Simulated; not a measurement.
# Dy4S4, r2SCAN +U: a self-consistent calculation at fixed positions

Program: an electronic-structure code (development build), plane waves with its own PAW datasets. The cell is a known structure type with other elements put in, at an estimated volume. It was generated, and needn't be a real material.

## Input

Lengths are in Å, energies in eV and positions fractional. Keys for the starting density, mixing and convergence are left out.

```yaml
crystal:
  lattice:
    - [5.443972, 0.0, 0.0]
    - [0.0, 5.711328, 0.0]
    - [0.074254, 0.0, -22.3922]
  atoms:
    - { symbol: Dy, position: [0.497, 0.5, 0.82479], spin: 5.0 }
    - { symbol: Dy, position: [0.997, 0.0, 0.82479], spin: 5.0 }
    - { symbol: Dy, position: [0.003, 0.0, 0.17521], spin: -5.0 }
    - { symbol: Dy, position: [0.503, 0.5, 0.17521], spin: -5.0 }
    - { symbol: S, position: [0.4993, 0.0081, 0.79886], spin: 0.0 }
    - { symbol: S, position: [0.9993, 0.5081, 0.79886], spin: 0.0 }
    - { symbol: S, position: [0.0007, 0.5081, 0.20114], spin: 0.0 }
    - { symbol: S, position: [0.5007, 0.0081, 0.20114], spin: 0.0 }
kpoints:
  mp_grid: { grid: [4, 3, 1], shift: [0.0, 0.5, 0.0] }
magnetization:
  spin_polarized: true
scf:
  occupations: { method: fermi_dirac }
hamiltonian:
  pseudopotentials: { kind: paw }
  xc: r2scan
  hubbard:
    projectors: all-electron-ortho-atomic
    sites: [{ species: Dy, l: f, u_eff: 2.64 }]
basis:
  ecutwfc: 500
```

## Result

- Free energy: -46107.6994 eV per cell, -5763.4624 eV per atom (its zero depends on the PAW datasets)
- Energy extrapolated to zero smearing: -46107.5735 eV per cell
- Valence electrons: 104
- k-points at the start of the run: 7
- Spin: collinear
- Total spin moment of the cell: about 0.0 μB

Electrons near each atom are the smooth valence density's integral over a sphere (radii in Å: Dy 1.40, S 1.32). The spheres may overlap, only waves up to 11 Å⁻¹ are summed, and the values aren't ionic charges. The spin moments are the program's own, from other spheres that don't overlap.

| Atom | Electrons | Spin moment, μB |
|---|---|---|
| Dy 1 | 17.79 | 4.27 |
| Dy 2 | 17.79 | 4.27 |
| Dy 3 | 17.79 | -4.27 |
| Dy 4 | 17.79 | -4.27 |
| S 5 | 5.36 | -0.03 |
| S 6 | 5.36 | -0.03 |
| S 7 | 5.36 | 0.03 |
| S 8 | 5.36 | 0.03 |

Long-wave Fourier components of the smooth valence density, as the integral over the cell of the density times exp(-iG·r), in electrons:

| h k l | d, Å | Re | Im |
|---|---|---|---|
| 0 0 1 | 22.392 | 42.9 | 0.00 |
| 0 0 2 | 11.196 | -63.7 | 0.00 |
| 0 0 3 | 7.464 | -88.4 | 0.00 |
| 0 0 4 | 5.598 | -13.8 | 0.00 |
| 0 0 5 | 4.478 | 62.5 | 0.00 |
| 1 1 0 | 3.941 | 43.1 | 0.83 |
| 1 -1 0 | 3.941 | 43.1 | -0.83 |
| 1 1 1 | 3.882 | 20.8 | 0.24 |
| 1 -1 1 | 3.882 | 20.8 | -0.24 |
| 1 1 -1 | 3.879 | 22.7 | 0.25 |
| 1 -1 -1 | 3.879 | 22.7 | -0.25 |
| 0 0 6 | 3.732 | 59.8 | 0.00 |
| 1 1 2 | 3.720 | -22.8 | -0.63 |
| 1 -1 2 | 3.720 | -22.8 | 0.63 |

This state isn't known to be the ground state. An open f shell has many self-consistent states, and a run often ends in a higher one.
